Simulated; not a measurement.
# Ag16Eu7Li, PBEsol: a self-consistent calculation at fixed positions

Program: an electronic-structure code (development build), plane waves with its own PAW datasets. The cell is a crystal's, with a point defect. It was generated, and needn't be a real material.

## Input

Lengths are in Å, energies in eV and positions fractional. Keys for the starting density, mixing and convergence are left out.

```yaml
crystal:
  lattice:
    - [-4.715306, 0.00944, 8.095008]
    - [4.697372, 0.004134, 8.084567]
    - [-0.00418, 7.415554, 0.006225]
  atoms:
    - { symbol: Ag, position: [0.150815, 0.157521, 0.546888] }
    - { symbol: Ag, position: [0.668205, 0.64861, 0.538645] }
    - { symbol: Ag, position: [0.647278, 0.17977, 0.043353] }
    - { symbol: Ag, position: [0.150728, 0.704715, 0.054185] }
    - { symbol: Ag, position: [0.170138, 0.168202, 0.93425] }
    - { symbol: Ag, position: [0.671386, 0.641655, 0.926487] }
    - { symbol: Ag, position: [0.671734, 0.14948, 0.446585] }
    - { symbol: Ag, position: [0.180752, 0.665977, 0.440026] }
    - { symbol: Ag, position: [0.848743, 0.341551, 0.923779] }
    - { symbol: Ag, position: [0.357964, 0.831454, 0.932321] }
    - { symbol: Ag, position: [0.348081, 0.317119, 0.440376] }
    - { symbol: Ag, position: [0.810314, 0.850358, 0.43484] }
    - { symbol: Ag, position: [0.823345, 0.363994, 0.543013] }
    - { symbol: Ag, position: [0.343623, 0.819707, 0.566593] }
    - { symbol: Ag, position: [0.310315, 0.334876, 0.076653] }
    - { symbol: Ag, position: [0.806374, 0.845369, 0.046912] }
    - { symbol: Eu, position: [0.007886, 0.014969, 0.264371] }
    - { symbol: Eu, position: [0.537571, 0.517361, 0.23813] }
    - { symbol: Eu, position: [0.512858, 0.01945, 0.736224] }
    - { symbol: Eu, position: [0.009766, 0.535415, 0.746529] }
    - { symbol: Eu, position: [0.985358, 0.480638, 0.223414] }
    - { symbol: Eu, position: [0.494251, 0.983945, 0.248953] }
    - { symbol: Li, position: [0.510978, 0.450759, 0.752256] }
    - { symbol: Eu, position: [0.992737, 0.975409, 0.755147] }
kpoints:
  mp_grid: { grid: [3, 3, 3], shift: [0.0, 0.5, 0.0] }
magnetization:
  spin_polarized: false
scf:
  occupations: { method: fermi_dirac, width: 0.0153 }
  lower_state_search: "off"
hamiltonian:
  pseudopotentials: { kind: paw }
  xc: pbesol
basis:
  ecutwfc: 420
```

## Result

- Free energy: -181162.4069 eV per cell, -7548.4336 eV per atom (its zero depends on the PAW datasets)
- Energy extrapolated to zero smearing: -181162.1584 eV per cell
- Valence electrons: 426
- k-points at the start of the run: 14
- Spin: not polarised

Electrons near each atom are the smooth valence density's integral over a sphere (radii in Å: Ag 1.40, Eu 1.40, Li 1.40). The spheres may overlap, only waves up to 11 Å⁻¹ are summed, and the values aren't ionic charges.

| Atom | Electrons |
|---|---|
| Ag 1 | 18.10 |
| Ag 2 | 18.29 |
| Ag 3 | 18.08 |
| Ag 4 | 18.08 |
| Ag 5 | 18.16 |
| Ag 6 | 18.24 |
| Ag 7 | 18.22 |
| Ag 8 | 18.07 |
| Ag 9 | 18.21 |
| Ag 10 | 18.15 |
| Ag 11 | 18.11 |
| Ag 12 | 18.20 |
| Ag 13 | 18.26 |
| Ag 14 | 18.13 |
| Ag 15 | 18.13 |
| Ag 16 | 18.13 |
| Eu 17 | 14.70 |
| Eu 18 | 14.67 |
| Eu 19 | 14.69 |
| Eu 20 | 14.68 |
| Eu 21 | 14.70 |
| Eu 22 | 14.73 |
| Li 23 | 2.38 |
| Eu 24 | 14.69 |

Long-wave Fourier components of the smooth valence density, as its integral over the cell times exp(-iG·r), in electrons:

| h k l | d, Å | Re | Im |
|---|---|---|---|
| 1 0 0 | 8.144 | 6.68 | 9.26 |
| 0 1 0 | 8.128 | 13.0 | 3.53 |
| 1 1 0 | 8.090 | -16.0 | -11.4 |
| 0 0 1 | 7.415 | -1.71 | -10.4 |
| 1 0 1 | 5.488 | 4.05 | 9.48 |
| 0 1 -1 | 5.479 | 2.21 | -8.61 |
| 1 0 -1 | 5.478 | 4.68 | -14.4 |
| 0 1 1 | 5.478 | -7.70 | 8.62 |
| 1 1 1 | 5.471 | 56.0 | -6.71 |
| 1 1 -1 | 5.462 | -67.9 | 6.90 |
| 1 -1 0 | 4.706 | -10.4 | -5.10 |
| 2 1 0 | 4.684 | 13.6 | -3.85 |
| 1 2 0 | 4.675 | 10.8 | 31.9 |
| 2 0 0 | 4.072 | -33.1 | -11.9 |

This state isn't known to be the ground state.
